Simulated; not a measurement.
# Te4S2Be2, PBE with spin-orbit coupling: a self-consistent calculation at fixed positions

Program: an electronic-structure code (development build), plane waves with its own PAW datasets. The cell is a known structure type with other elements put in, at an estimated volume, with no exact symmetry. It was generated, and needn't be a real material.

## Input

Lengths are in Å, energies in eV and positions fractional. Keys for the starting density, mixing and convergence are left out.

```yaml
crystal:
  lattice:
    - [4.02928923, 0.11287158, -0.08238947]
    - [1.68091664, -11.74739991, -0.12031395]
    - [0.08261795, -0.0268334, -4.08836316]
  atoms:
    - { symbol: Te, position: [0.961807, 0.145563, 0.777469] }
    - { symbol: Te, position: [0.090804, 0.829756, 0.254881] }
    - { symbol: Te, position: [0.588968, 0.856704, 0.815279] }
    - { symbol: Te, position: [0.405592, 0.142327, 0.233188] }
    - { symbol: S, position: [0.27777, 0.414073, 0.760499] }
    - { symbol: S, position: [0.694364, 0.605977, 0.22514] }
    - { symbol: Be, position: [0.232766, 0.627314, 0.733648] }
    - { symbol: Be, position: [0.804351, 0.346594, 0.176675] }
kpoints:
  mp_grid: { grid: [5, 2, 5], shift: [0.5, 0.0, 0.5] }
magnetization:
  noncollinear: true
  spin_orbit: true
scf:
  occupations: { method: fermi_dirac, width: 0.0121 }
hamiltonian:
  pseudopotentials: { kind: paw_fr }
  xc: pbe
basis:
  ecutwfc: 420
```

## Result

- Free energy: -29914.6894 eV per cell, -3739.3362 eV per atom (its zero depends on the PAW datasets)
- Energy extrapolated to zero smearing: -29914.6875 eV per cell
- Valence electrons: 80
- k-points at the start of the run: 26
- Spin: spinor wavefunctions, with every site's spin moment under 0.01 μB

Electrons near each atom are the smooth valence density's integral over a sphere (radii in Å: Te 1.40, S 1.32, Be 1.31). The spheres may overlap, only waves up to 11 Å⁻¹ are summed, and the values aren't ionic charges.

| Atom | Electrons |
|---|---|
| Te 1 | 14.18 |
| Te 2 | 14.13 |
| Te 3 | 14.15 |
| Te 4 | 14.18 |
| S 5 | 5.02 |
| S 6 | 5.02 |
| Be 7 | 1.05 |
| Be 8 | 1.00 |

Long-wave Fourier components of the smooth valence density, as its integral over the cell times exp(-iG·r), in electrons:

| h k l | d, Å | Re | Im |
|---|---|---|---|
| 0 1 0 | 11.789 | 24.1 | 1.75 |
| 0 2 0 | 5.894 | -13.7 | -2.23 |
| 0 0 1 | 4.085 | 8.66 | -0.92 |
| 1 0 0 | 4.002 | -0.14 | -4.03 |
| 0 3 0 | 3.930 | -39.2 | -5.32 |
| 1 1 0 | 3.928 | -4.35 | -2.19 |
| 0 1 1 | 3.878 | 8.70 | 0.97 |
| 0 1 -1 | 3.842 | -1.24 | 0.30 |
| 1 -1 0 | 3.666 | 5.67 | 0.17 |
| 1 2 0 | 3.501 | -3.20 | -0.44 |
| 0 2 1 | 3.382 | -6.95 | 4.88 |
| 0 2 -1 | 3.334 | 4.22 | -2.91 |
| 1 -2 0 | 3.149 | -4.30 | 3.16 |
| 1 3 0 | 2.978 | -10.7 | -0.23 |

This state isn't known to be the ground state.
